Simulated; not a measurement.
# Cs2SnCl6, a composed functional: a self-consistent calculation at fixed positions

Program: an electronic-structure code (development build), plane waves with its own PAW datasets. The cell is a known structure type with other elements put in, at an estimated volume. It was generated, and needn't be a real material.

## Input

Lengths are in Å, energies in eV and positions fractional. Keys for the starting density, mixing and convergence are left out.

```yaml
crystal:
  lattice:
    - [0.0, 5.113092, 5.113092]
    - [5.113092, 0.0, 5.113092]
    - [5.113092, 5.113092, 0.0]
  atoms:
    - { symbol: Cs, position: [0.25, 0.25, 0.25] }
    - { symbol: Cs, position: [0.75, 0.75, 0.75] }
    - { symbol: Sn, position: [0.0, 0.0, 0.0] }
    - { symbol: Cl, position: [0.77, 0.23, 0.23] }
    - { symbol: Cl, position: [0.23, 0.77, 0.23] }
    - { symbol: Cl, position: [0.23, 0.77, 0.77] }
    - { symbol: Cl, position: [0.77, 0.23, 0.77] }
    - { symbol: Cl, position: [0.23, 0.23, 0.77] }
    - { symbol: Cl, position: [0.77, 0.77, 0.23] }
kpoints:
  mp_grid: { grid: [3, 3, 3], shift: [0.0, 0.0, 0.0] }
magnetization:
  spin_polarized: false
scf:
  occupations: { method: cold, width: 0.0325 }
  lower_state_search: "off"
hamiltonian:
  pseudopotentials: { kind: paw }
  xc:
    exchange: { pbe: { weight: 1.0, kappa: 0.631, mu: 0.2129 } }
    correlation: pbesol
basis:
  ecutwfc: 420
```

## Result

- Free energy: -23853.0683 eV per cell, -2650.3409 eV per atom (its zero depends on the PAW datasets)
- Energy extrapolated to zero smearing: -23853.0683 eV per cell
- Valence electrons: 74
- k-points at the start of the run: 4
- Spin: not polarised

Electrons near each atom are the smooth valence density's integral over a sphere (radii in Å: Cs 1.40, Sn 1.40, Cl 1.28). The spheres may overlap, only waves up to 11 Å⁻¹ are summed, and the values aren't ionic charges.

| Atom | Electrons |
|---|---|
| Cs 1 | 6.68 |
| Cs 2 | 6.68 |
| Sn 3 | 12.61 |
| Cl 4 | 6.27 |
| Cl 5 | 6.27 |
| Cl 6 | 6.27 |
| Cl 7 | 6.27 |
| Cl 8 | 6.27 |
| Cl 9 | 6.27 |

Long-wave Fourier components of the smooth valence density, as its integral over the cell times exp(-iG·r), in electrons:

| h k l | d, Å | Re | Im |
|---|---|---|---|
| 0 0 1 | 5.904 | 16.1 | 0.00 |
| 0 1 0 | 5.904 | 16.1 | 0.00 |
| 1 0 0 | 5.904 | 16.1 | 0.00 |
| 1 1 1 | 5.904 | 16.1 | 0.00 |
| 0 1 1 | 5.113 | 10.7 | 0.00 |
| 1 0 1 | 5.113 | 10.7 | 0.00 |
| 1 1 0 | 5.113 | 10.7 | 0.00 |
| 0 1 -1 | 3.615 | 9.14 | 0.00 |
| 1 0 -1 | 3.615 | 9.14 | 0.00 |
| 1 1 2 | 3.615 | 9.14 | 0.00 |
| 1 2 1 | 3.615 | 9.14 | 0.00 |
| 1 -1 0 | 3.615 | 9.14 | 0.00 |
| 2 1 1 | 3.615 | 9.14 | 0.00 |
| 0 1 2 | 3.083 | 7.34 | 0.00 |

This state isn't known to be the ground state.
